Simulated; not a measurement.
# AlPr3Te4, r2SCAN: a self-consistent calculation at fixed positions

Program: an electronic-structure code (development build), plane waves with its own PAW datasets. The cell is a crystal's, with a point defect. It was generated, and needn't be a real material.

## Input

Lengths are in Å, energies in eV and positions fractional. Keys for the starting density, mixing and convergence are left out.

```yaml
crystal:
  lattice:
    - [-3.111429, 3.112394, 6.245314]
    - [3.112693, -3.133221, 6.256359]
    - [3.111777, 3.122524, -0.004891]
  atoms:
    - { symbol: Al, position: [0.005167, 0.999685, 0.00186] }
    - { symbol: Pr, position: [0.005216, 0.488383, 0.478049] }
    - { symbol: Pr, position: [0.49058, 0.004792, 0.510501] }
    - { symbol: Pr, position: [0.502911, 0.493742, 0.996018] }
    - { symbol: Te, position: [0.251114, 0.248671, 0.005593] }
    - { symbol: Te, position: [0.24628, 0.746221, 0.518353] }
    - { symbol: Te, position: [0.757548, 0.252922, 0.495861] }
    - { symbol: Te, position: [0.754155, 0.751571, 0.011119] }
kpoints:
  mp_grid: { grid: [3, 3, 4], shift: [0.5, 0.5, 0.0] }
magnetization:
  spin_polarized: false
scf:
  occupations: { method: fermi_dirac }
  lower_state_search: standard
hamiltonian:
  pseudopotentials: { kind: paw }
  xc: r2scan
basis:
  ecutwfc: 500
```

## Result

- Free energy: -49371.8070 eV per cell, -6171.4759 eV per atom (its zero depends on the PAW datasets)
- Energy extrapolated to zero smearing: -49371.2897 eV per cell
- Valence electrons: 106
- k-points at the start of the run: 19
- Spin: not polarised

Electrons near each atom are the smooth valence density's integral over a sphere (radii in Å: Al 1.40, Pr 1.40, Te 1.40). The spheres may overlap, only waves up to 11 Å⁻¹ are summed, and the values aren't ionic charges.

| Atom | Electrons |
|---|---|
| Al 1 | 1.73 |
| Pr 2 | 10.46 |
| Pr 3 | 10.42 |
| Pr 4 | 10.43 |
| Te 5 | 14.34 |
| Te 6 | 14.26 |
| Te 7 | 14.27 |
| Te 8 | 14.27 |

Long-wave Fourier components of the smooth valence density, as its integral over the cell times exp(-iG·r), in electrons:

| h k l | d, Å | Re | Im |
|---|---|---|---|
| 0 1 0 | 7.214 | -9.00 | -1.55 |
| 1 0 0 | 7.197 | -7.36 | -0.89 |
| 1 1 0 | 6.251 | -8.30 | -0.33 |
| 1 -1 0 | 4.409 | -6.96 | -0.43 |
| 0 0 1 | 4.408 | -6.93 | -0.61 |
| 1 2 0 | 3.771 | -8.70 | 0.41 |
| 0 1 -1 | 3.768 | -4.43 | -0.73 |
| 2 1 0 | 3.764 | -4.88 | 0.49 |
| 1 0 1 | 3.762 | -4.86 | -0.99 |
| 1 0 -1 | 3.757 | -8.79 | 2.41 |
| 0 1 1 | 3.755 | -6.90 | 1.80 |
| 0 2 0 | 3.607 | -21.8 | 1.09 |
| 1 1 -1 | 3.606 | -21.5 | -1.61 |
| 1 1 1 | 3.599 | -21.7 | 3.98 |

This state isn't known to be the ground state.
